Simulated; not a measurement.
# In4Li5MgSnSi, r2SCAN: a self-consistent calculation at fixed positions

Program: an electronic-structure code (development build), plane waves with its own PAW datasets. The cell is a stack of two films. It was generated, and needn't be a real material.

## Input

Lengths are in Å, energies in eV and positions fractional. Keys for the starting density, mixing and convergence are left out.

```yaml
crystal:
  lattice:
    - [4.767177, -0.011246, 0.014225]
    - [2.393328, -4.087441, 0.02376]
    - [0.03933, -0.053147, 13.124759]
  atoms:
    - { symbol: In, position: [0.795222, 0.753068, 0.281976] }
    - { symbol: In, position: [0.086102, 0.170819, 0.594699] }
    - { symbol: In, position: [0.833949, 0.788528, 0.04388] }
    - { symbol: In, position: [0.123938, 0.173269, 0.367691] }
    - { symbol: Li, position: [0.083791, 0.188148, 0.138658] }
    - { symbol: Li, position: [0.394566, 0.513776, 0.442441] }
    - { symbol: Li, position: [0.448754, 0.489237, 0.203669] }
    - { symbol: Li, position: [0.806391, 0.799333, 0.525926] }
    - { symbol: Mg, position: [0.256944, 0.928778, 0.848204] }
    - { symbol: Li, position: [0.584603, 0.274539, 0.935406] }
    - { symbol: Sn, position: [0.557566, 0.217286, 0.71652] }
    - { symbol: Si, position: [0.836909, 0.644388, 0.803806] }
kpoints:
  mp_grid: { grid: [5, 5, 2], shift: [0.0, 0.0, 0.0] }
magnetization:
  spin_polarized: false
scf:
  occupations: { method: fermi_dirac, width: 0.1231 }
  lower_state_search: "off"
hamiltonian:
  pseudopotentials: { kind: paw }
  xc: r2scan
basis:
  ecutwfc: 500
```

## Result

- Free energy: -32077.2153 eV per cell, -2673.1013 eV per atom (its zero depends on the PAW datasets)
- Energy extrapolated to zero smearing: -32077.1076 eV per cell
- Valence electrons: 95
- k-points at the start of the run: 26
- Spin: not polarised

Electrons near each atom are the smooth valence density's integral over a sphere (radii in Å: In 1.40, Li 1.40, Mg 1.40, Sn 1.40, Si 1.40). The spheres may overlap, only waves up to 11 Å⁻¹ are summed, and the values aren't ionic charges.

| Atom | Electrons |
|---|---|
| In 1 | 11.55 |
| In 2 | 11.51 |
| In 3 | 11.42 |
| In 4 | 11.56 |
| Li 5 | 2.58 |
| Li 6 | 2.57 |
| Li 7 | 2.55 |
| Li 8 | 2.61 |
| Mg 9 | 8.92 |
| Li 10 | 2.70 |
| Sn 11 | 12.30 |
| Si 12 | 3.15 |

Long-wave Fourier components of the smooth valence density, as its integral over the cell times exp(-iG·r), in electrons:

| h k l | d, Å | Re | Im |
|---|---|---|---|
| 0 0 1 | 13.124 | -5.43 | 2.35 |
| 0 0 2 | 6.562 | -10.6 | 3.48 |
| 0 0 3 | 4.375 | 12.8 | -1.42 |
| 1 1 0 | 4.125 | -13.3 | -3.79 |
| 1 0 0 | 4.108 | 10.5 | 3.20 |
| 0 1 0 | 4.082 | 16.2 | -4.92 |
| 1 1 1 | 3.946 | -1.75 | 23.5 |
| 1 1 -1 | 3.925 | 1.60 | -1.46 |
| 1 0 1 | 3.922 | 2.24 | -3.25 |
| 1 0 -1 | 3.919 | -12.7 | 21.1 |
| 0 1 1 | 3.906 | 13.9 | 25.3 |
| 0 1 -1 | 3.889 | -14.3 | 10.7 |
| 1 1 2 | 3.507 | 10.3 | -2.03 |
| 1 0 2 | 3.484 | 20.0 | -3.17 |

This state isn't known to be the ground state.
